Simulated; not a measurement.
# Bi2Lu6N2S2Au4, a composed functional: a self-consistent calculation at fixed positions

Program: an electronic-structure code (development build), plane waves with its own PAW datasets. The cell is a stack of two films. It was generated, and needn't be a real material.

## Input

Lengths are in Å, energies in eV and positions fractional. Keys for the starting density, mixing and convergence are left out.

```yaml
crystal:
  lattice:
    - [4.84937, -0.028668, -0.253353]
    - [0.028668, -5.085997, -0.136026]
    - [-0.775699, 0.416475, 14.817256]
  atoms:
    - { symbol: Bi, position: [0.504963, 0.389161, 0.088697] }
    - { symbol: Bi, position: [0.497706, 0.366854, 0.385826] }
    - { symbol: Lu, position: [0.009913, 0.373579, 0.228806] }
    - { symbol: Lu, position: [0.989338, 0.374444, 0.534593] }
    - { symbol: Lu, position: [0.49056, 0.903606, 0.222633] }
    - { symbol: Lu, position: [0.468411, 0.875835, 0.529861] }
    - { symbol: Lu, position: [0.010005, 0.852666, 0.067099] }
    - { symbol: Lu, position: [0.993361, 0.87086, 0.380543] }
    - { symbol: "N", position: [0.02324, 0.886187, 0.23606] }
    - { symbol: "N", position: [0.992685, 0.864204, 0.542049] }
    - { symbol: S, position: [0.797146, 0.295698, 0.75708] }
    - { symbol: S, position: [0.264169, 0.773146, 0.946431] }
    - { symbol: Au, position: [0.026265, 0.528758, 0.84526] }
    - { symbol: Au, position: [0.0122, 0.031381, 0.671611] }
    - { symbol: Au, position: [0.533422, 0.542267, 0.675543] }
    - { symbol: Au, position: [0.550199, 0.057755, 0.841904] }
kpoints:
  mp_grid: { grid: [4, 4, 2], shift: [0.0, 0.5, 0.0] }
magnetization:
  spin_polarized: false
scf:
  occupations: { method: fermi_dirac, width: 0.0252 }
  lower_state_search: "off"
hamiltonian:
  pseudopotentials: { kind: paw }
  xc:
    exchange: { pbe: { weight: 1.0, kappa: 0.894, mu: 0.218 } }
    correlation: lda
basis:
  ecutwfc: 420
```

## Result

- Free energy: -169478.1059 eV per cell, -10592.3816 eV per atom (its zero depends on the PAW datasets)
- Energy extrapolated to zero smearing: -169478.0958 eV per cell
- Valence electrons: 278
- k-points at the start of the run: 16
- Spin: not polarised

Electrons near each atom are the smooth valence density's integral over a sphere (radii in Å: Bi 1.40, Lu 1.40, N 1.02, S 1.32, Au 1.40). The spheres may overlap, only waves up to 11 Å⁻¹ are summed, and the values aren't ionic charges.

| Atom | Electrons |
|---|---|
| Bi 1 | 13.00 |
| Bi 2 | 13.03 |
| Lu 3 | 22.91 |
| Lu 4 | 22.88 |
| Lu 5 | 22.99 |
| Lu 6 | 22.97 |
| Lu 7 | 22.99 |
| Lu 8 | 23.09 |
| N 9 | 4.88 |
| N 10 | 4.89 |
| S 11 | 6.79 |
| S 12 | 5.79 |
| Au 13 | 18.46 |
| Au 14 | 18.20 |
| Au 15 | 18.12 |
| Au 16 | 17.83 |

Long-wave Fourier components of the smooth valence density, as its integral over the cell times exp(-iG·r), in electrons:

| h k l | d, Å | Re | Im |
|---|---|---|---|
| 0 0 1 | 14.741 | -29.8 | -14.6 |
| 0 0 2 | 7.370 | -12.0 | -20.8 |
| 0 1 0 | 5.080 | 18.6 | 17.9 |
| 0 0 3 | 4.914 | -30.8 | 13.2 |
| 0 1 -1 | 4.885 | -14.3 | 15.8 |
| 1 0 0 | 4.829 | 29.8 | -2.07 |
| 1 0 -1 | 4.737 | 6.56 | 7.59 |
| 0 1 1 | 4.725 | 8.24 | -8.84 |
| 1 0 1 | 4.455 | -11.1 | -13.5 |
| 0 1 -2 | 4.292 | 2.44 | 17.4 |
| 1 0 -2 | 4.247 | 8.21 | -10.9 |
| 0 1 2 | 4.081 | 5.22 | 18.9 |
| 1 0 2 | 3.860 | 5.49 | -6.91 |
| 0 0 4 | 3.685 | 2.32 | -19.9 |

This state isn't known to be the ground state.
